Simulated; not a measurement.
# W, r2SCAN: a self-consistent calculation at fixed positions

Program: an electronic-structure code (development build), plane waves with its own PAW datasets. The cell matches entry 9011609 of the Crystallography Open Database, at 1.018 times its volume per atom.

## Input

Lengths are in Å, energies in eV and positions fractional. Keys for the starting density, mixing and convergence are left out.

```yaml
crystal:
  lattice:
    - [-1.58698894, 1.58698894, 1.58698894]
    - [1.58698894, -1.58698894, 1.58698894]
    - [1.58698894, 1.58698894, -1.58698894]
  atoms:
    - { symbol: W, position: [0.0, 0.0, 0.0] }
kpoints:
  mp_grid: { grid: [8, 8, 8], shift: [0.5, 0.5, 0.5] }
magnetization:
  spin_polarized: false
scf:
  occupations: { method: fermi_dirac, width: 0.0912 }
  lower_state_search: "off"
hamiltonian:
  pseudopotentials: { kind: paw }
  xc: r2scan
basis:
  ecutwfc: 500
```

## Result

- Free energy: -10397.3005 eV per cell, -10397.3005 eV per atom (its zero depends on the PAW datasets)
- Energy extrapolated to zero smearing: -10397.2922 eV per cell
- Valence electrons: 14
- k-points at the start of the run: 26
- Spin: not polarised

Electrons near each atom are the smooth valence density's integral over a sphere (radii in Å: W 1.40). The spheres may overlap, only waves up to 11 Å⁻¹ are summed, and the values aren't ionic charges.

| Atom | Electrons |
|---|---|
| W 1 | 12.64 |

Long-wave Fourier components of the smooth valence density, as its integral over the cell times exp(-iG·r), in electrons:

| h k l | d, Å | Re | Im |
|---|---|---|---|
| 0 0 1 | 2.244 | 4.80 | 0.00 |
| 0 1 0 | 2.244 | 4.80 | 0.00 |
| 0 1 -1 | 2.244 | 4.80 | 0.00 |
| 1 0 0 | 2.244 | 4.80 | 0.00 |
| 1 0 -1 | 2.244 | 4.80 | 0.00 |
| 1 -1 0 | 2.244 | 4.80 | 0.00 |
| 1 1 -1 | 1.587 | 2.16 | 0.00 |
| 1 -1 1 | 1.587 | 2.16 | 0.00 |
| 1 -1 -1 | 1.587 | 2.16 | 0.00 |
| 0 1 1 | 1.296 | 1.03 | 0.00 |
| 0 1 -2 | 1.296 | 1.03 | 0.00 |
| 0 2 -1 | 1.296 | 1.03 | 0.00 |
| 1 0 1 | 1.296 | 1.03 | 0.00 |
| 1 0 -2 | 1.296 | 1.03 | 0.00 |

This state isn't known to be the ground state.
